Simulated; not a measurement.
# Fe2Sr3O5Nd2, PBE: a self-consistent calculation at fixed positions

Program: an electronic-structure code (development build), plane waves with its own PAW datasets. The cell is a known structure type with other elements put in, then strained and with its atoms displaced. It was generated, and needn't be a real material.

## Input

Lengths are in Å, energies in eV and positions fractional. Keys for the starting density, mixing and convergence are left out.

```yaml
crystal:
  lattice:
    - [-0.012219, 3.984893, 0.029952]
    - [4.029904, -0.012219, -0.021521]
    - [2.073568, 1.896255, -12.030671]
  atoms:
    - { symbol: Fe, position: [0.416851, 0.436414, 0.16552] }
    - { symbol: Fe, position: [0.562422, 0.558906, 0.828177] }
    - { symbol: Sr, position: [0.009137, 0.005154, 0.995016] }
    - { symbol: O, position: [0.505433, 0.510216, 0.989701] }
    - { symbol: Nd, position: [0.284894, 0.294755, 0.41868] }
    - { symbol: Nd, position: [0.704169, 0.739524, 0.583575] }
    - { symbol: O, position: [0.077145, 0.586213, 0.820459] }
    - { symbol: O, position: [0.556456, 0.087277, 0.821279] }
    - { symbol: O, position: [0.90673, 0.425064, 0.183261] }
    - { symbol: O, position: [0.377658, 0.941641, 0.183458] }
    - { symbol: Sr, position: [0.159587, 0.153514, 0.686269] }
    - { symbol: Sr, position: [0.858516, 0.862177, 0.308509] }
kpoints:
  mp_grid: { grid: [5, 5, 2], shift: [0.0, 0.0, 0.0] }
magnetization:
  spin_polarized: false
scf:
  occupations: { method: fermi_dirac }
  lower_state_search: "off"
hamiltonian:
  pseudopotentials: { kind: paw }
  xc: pbe
basis:
  ecutwfc: 420
```

## Result

- Free energy: -37089.0781 eV per cell, -3090.7565 eV per atom (its zero depends on the PAW datasets)
- Energy extrapolated to zero smearing: -37088.3305 eV per cell
- Valence electrons: 120
- k-points at the start of the run: 26
- Spin: not polarised

Electrons near each atom are the smooth valence density's integral over a sphere (radii in Å: Fe 1.40, Sr 1.40, O 0.95, Nd 1.40). The spheres may overlap, only waves up to 11 Å⁻¹ are summed, and the values aren't ionic charges.

| Atom | Electrons |
|---|---|
| Fe 1 | 15.93 |
| Fe 2 | 16.18 |
| Sr 3 | 7.95 |
| O 4 | 5.58 |
| Nd 5 | 11.77 |
| Nd 6 | 11.80 |
| O 7 | 5.61 |
| O 8 | 5.62 |
| O 9 | 5.61 |
| O 10 | 5.61 |
| Sr 11 | 8.32 |
| Sr 12 | 8.32 |

Long-wave Fourier components of the smooth valence density, as its integral over the cell times exp(-iG·r), in electrons:

| h k l | d, Å | Re | Im |
|---|---|---|---|
| 0 0 1 | 12.033 | 10.4 | 0.90 |
| 0 0 2 | 6.017 | -16.0 | 0.47 |
| 0 0 3 | 4.011 | -23.7 | 1.42 |
| 0 1 1 | 3.981 | -19.2 | -0.69 |
| 0 1 0 | 3.967 | -18.3 | -0.77 |
| 1 0 0 | 3.941 | -19.1 | -3.58 |
| 1 0 1 | 3.922 | -18.3 | -3.84 |
| 0 1 2 | 3.616 | 5.27 | -1.05 |
| 1 0 -1 | 3.590 | -0.22 | 1.41 |
| 0 1 -1 | 3.586 | -2.63 | -0.04 |
| 1 0 2 | 3.547 | 2.77 | 0.53 |
| 0 1 3 | 3.106 | 10.8 | 3.68 |
| 1 0 -2 | 3.092 | 7.87 | 1.27 |
| 0 1 -2 | 3.074 | 7.39 | 1.43 |

This state isn't known to be the ground state.
